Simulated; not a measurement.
# Rh5Sb, r2SCANh: a self-consistent calculation at fixed positions

Program: an electronic-structure code (development build), plane waves with its own PAW datasets. The cell is a known structure type with other elements put in, at an estimated volume. It was generated, and needn't be a real material.

## Input

Lengths are in Å, energies in eV and positions fractional. Keys for the starting density, mixing and convergence are left out.

```yaml
crystal:
  lattice:
    - [5.11666942, 0.0, 0.0]
    - [-2.55833471, 4.43116833, 0.0]
    - [0.0, 0.0, 4.29088435]
  atoms:
    - { symbol: Rh, position: [0.3333, 0.6667, 0.0], spin: 1.0 }
    - { symbol: Rh, position: [0.6666, 0.3333, 0.0], spin: 1.0 }
    - { symbol: Rh, position: [0.5, 0.0, 0.5], spin: 1.0 }
    - { symbol: Rh, position: [0.5, 0.5, 0.5], spin: 1.0 }
    - { symbol: Rh, position: [0.0, 0.5, 0.5], spin: 1.0 }
    - { symbol: Sb, position: [0.0, 0.0, 0.0] }
kpoints:
  mp_grid: { grid: [4, 4, 4], shift: [0, 0, 0] }
magnetization:
  spin_polarized: true
scf:
  occupations: { method: fermi_dirac }
hamiltonian:
  pseudopotentials: { kind: paw }
  xc: r2scanh
basis:
  ecutwfc: 500
```

## Result

- Free energy: -38570.2499 eV per cell, -6428.3750 eV per atom (its zero depends on the PAW datasets)
- Energy extrapolated to zero smearing: -38570.1839 eV per cell
- Valence electrons: 100
- k-points at the start of the run: 21
- Spin: collinear, with every site's spin moment under 0.01 μB

Electrons near each atom are the smooth valence density's integral over a sphere (radii in Å: Rh 1.40, Sb 1.40). The spheres may overlap, only waves up to 11 Å⁻¹ are summed, and the values aren't ionic charges.

| Atom | Electrons |
|---|---|
| Rh 1 | 16.45 |
| Rh 2 | 16.45 |
| Rh 3 | 16.53 |
| Rh 4 | 16.53 |
| Rh 5 | 16.53 |
| Sb 6 | 12.84 |

Long-wave Fourier components of the smooth valence density, as its integral over the cell times exp(-iG·r), in electrons:

| h k l | d, Å | Re | Im |
|---|---|---|---|
| 0 1 0 | 4.431 | -15.8 | 0.00 |
| 1 0 0 | 4.431 | -15.8 | 0.00 |
| 1 -1 0 | 4.431 | -15.8 | 0.00 |
| 0 0 1 | 4.291 | -2.21 | 0.00 |
| 0 1 1 | 3.083 | 8.94 | 0.00 |
| 0 1 -1 | 3.083 | 8.94 | 0.00 |
| 1 0 1 | 3.083 | 8.93 | 0.00 |
| 1 0 -1 | 3.083 | 8.93 | 0.00 |
| 1 -1 1 | 3.083 | 8.93 | 0.00 |
| 1 -1 -1 | 3.083 | 8.93 | 0.00 |
| 1 1 0 | 2.558 | 16.6 | 0.01 |
| 1 -2 0 | 2.558 | 16.6 | 0.01 |
| 2 -1 0 | 2.558 | 16.6 | 0.01 |
| 0 2 0 | 2.216 | 22.0 | 0.00 |

This state isn't known to be the ground state.
